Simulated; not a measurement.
# WSr2O6Co, PBEsol +U: a self-consistent calculation at fixed positions

Program: an electronic-structure code (development build), plane waves with its own PAW datasets. The cell is strained, with displaced atoms. It was generated, and needn't be a real material.

## Input

Lengths are in Å, energies in eV and positions fractional. Keys for the starting density, mixing and convergence are left out.

```yaml
crystal:
  lattice:
    - [0.007698, 3.911633, 3.861826]
    - [3.824835, 0.02553, 3.843994]
    - [3.845463, 3.914429, 0.004902]
  atoms:
    - { symbol: W, position: [0.039232, 0.981936, 0.011761], spin: 1.0 }
    - { symbol: Sr, position: [0.260417, 0.243473, 0.260367] }
    - { symbol: Sr, position: [0.76215, 0.699392, 0.792932] }
    - { symbol: O, position: [0.789138, 0.244998, 0.245791] }
    - { symbol: O, position: [0.21446, 0.785183, 0.290678] }
    - { symbol: O, position: [0.26115, 0.732619, 0.759456] }
    - { symbol: O, position: [0.805651, 0.220895, 0.740743] }
    - { symbol: O, position: [0.224524, 0.239856, 0.788205] }
    - { symbol: O, position: [0.684693, 0.732131, 0.328603] }
    - { symbol: Co, position: [0.538054, 0.460953, 0.523172], spin: 3.0 }
kpoints:
  mp_grid: { grid: [4, 4, 4], shift: [0.0, 0.0, 0.0] }
magnetization:
  spin_polarized: true
  magnetic_field: -5.14
scf:
  occupations: { method: cold, width: 0.0452 }
hamiltonian:
  pseudopotentials: { kind: paw }
  xc: pbesol
  hubbard:
    projectors: all-electron-ortho-atomic
    sites:
      - { species: Co, l: d, u_eff: 4.69 }
      - { species: W, l: d, u_eff: 2.79 }
basis:
  ecutwfc: 420
```

## Result

- Free energy: -25699.1801 eV per cell, -2569.9180 eV per atom (its zero depends on the PAW datasets)
- Energy extrapolated to zero smearing: -25699.1801 eV per cell
- Valence electrons: 87
- k-points at the start of the run: 36
- Spin: collinear
- Total spin moment of the cell: about -3.0 μB

Electrons near each atom are the smooth valence density's integral over a sphere (radii in Å: W 1.40, Sr 1.40, O 0.95, Co 1.39). The spheres may overlap, only waves up to 11 Å⁻¹ are summed, and the values aren't ionic charges. The spin moments are the program's own, from other spheres that don't overlap.

| Atom | Electrons | Spin moment, μB |
|---|---|---|
| W 1 | 14.02 | -0.05 |
| Sr 2 | 8.11 | 0.00 |
| Sr 3 | 8.12 | 0.00 |
| O 4 | 5.82 | -0.04 |
| O 5 | 5.81 | -0.02 |
| O 6 | 5.75 | -0.04 |
| O 7 | 5.78 | -0.05 |
| O 8 | 5.92 | -0.02 |
| O 9 | 5.81 | -0.07 |
| Co 10 | 18.15 | -2.19 |

Long-wave Fourier components of the smooth valence density, as its integral over the cell times exp(-iG·r), in electrons:

| h k l | d, Å | Re | Im |
|---|---|---|---|
| 1 1 1 | 4.472 | -6.11 | 0.32 |
| 0 0 1 | 4.465 | -5.57 | 1.71 |
| 1 0 0 | 4.460 | -1.73 | 0.49 |
| 0 1 0 | 4.433 | -4.56 | -2.79 |
| 1 0 1 | 3.900 | 20.0 | -6.16 |
| 1 1 0 | 3.850 | 21.8 | -7.84 |
| 0 1 1 | 3.831 | 19.7 | -2.89 |
| 2 1 1 | 2.748 | 17.1 | -10.9 |
| 1 1 2 | 2.743 | 17.1 | -6.63 |
| 0 1 -1 | 2.732 | 17.2 | 4.81 |
| 1 -1 0 | 2.723 | 17.0 | -5.92 |
| 1 0 -1 | 2.720 | 19.0 | -5.01 |
| 1 2 1 | 2.711 | 17.3 | -0.49 |
| 2 1 2 | 2.353 | -5.85 | 2.95 |

This state isn't known to be the ground state.
